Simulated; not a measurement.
# TaSn, r2SCANh: a self-consistent calculation at fixed positions

Program: an electronic-structure code (development build), plane waves with its own PAW datasets. The cell is a known structure type with other elements put in, then strained and with its atoms displaced. It was generated, and needn't be a real material.

## Input

Lengths are in Å, energies in eV and positions fractional. Keys for the starting density, mixing and convergence are left out.

```yaml
crystal:
  lattice:
    - [0.063113, 2.728188, 2.718873]
    - [2.751238, -0.001088, 2.783074]
    - [2.731846, 2.772996, 0.018305]
  atoms:
    - { symbol: Ta, position: [0.957093, 0.01159, 0.104692] }
    - { symbol: Sn, position: [0.536227, 0.489229, 0.560933] }
kpoints:
  mp_grid: { grid: [4, 3, 3], shift: [0, 0, 0] }
magnetization:
  spin_polarized: false
scf:
  occupations: { method: fermi_dirac }
hamiltonian:
  pseudopotentials: { kind: paw }
  xc: r2scanh
basis:
  ecutwfc: 500
```

## Result

The hybrid ran on the mesh above. Its free energy and density were then corrected to a 6×6×6 mesh, by adding the change that an r2SCAN run showed between the two meshes.

- Free energy: -15979.2130 eV per cell, -7989.6065 eV per atom (its zero depends on the PAW datasets)
- Valence electrons: 27
- k-points at the start of the run: 19
- Spin: not polarised

Electrons near each atom are the smooth valence density's integral over a sphere (radii in Å: Ta 1.40, Sn 1.40). The spheres may overlap, only waves up to 11 Å⁻¹ are summed, and the values aren't ionic charges.

| Atom | Electrons |
|---|---|
| Ta 1 | 11.22 |
| Sn 2 | 12.82 |

Long-wave Fourier components of the smooth valence density, as its integral over the cell times exp(-iG·r), in electrons:

| h k l | d, Å | Re | Im |
|---|---|---|---|
| 0 1 0 | 3.189 | -1.66 | -1.10 |
| 1 1 1 | 3.188 | -1.13 | 1.36 |
| 0 0 1 | 3.159 | -2.49 | -1.05 |
| 1 0 0 | 3.091 | -1.71 | 3.75 |
| 1 0 1 | 2.751 | 11.6 | -6.52 |
| 1 1 0 | 2.741 | 13.1 | -0.05 |
| 0 1 1 | 2.709 | 11.3 | -6.10 |
| 0 1 -1 | 1.958 | 7.29 | 4.01 |
| 1 2 1 | 1.957 | 7.27 | -3.95 |
| 1 1 2 | 1.946 | 4.43 | -6.92 |
| 2 1 1 | 1.925 | 6.68 | -4.06 |
| 1 -1 0 | 1.914 | 7.64 | -0.38 |
| 1 0 -1 | 1.898 | 6.64 | 3.21 |
| 1 2 0 | 1.671 | -1.66 | 0.58 |

This state isn't known to be the ground state.
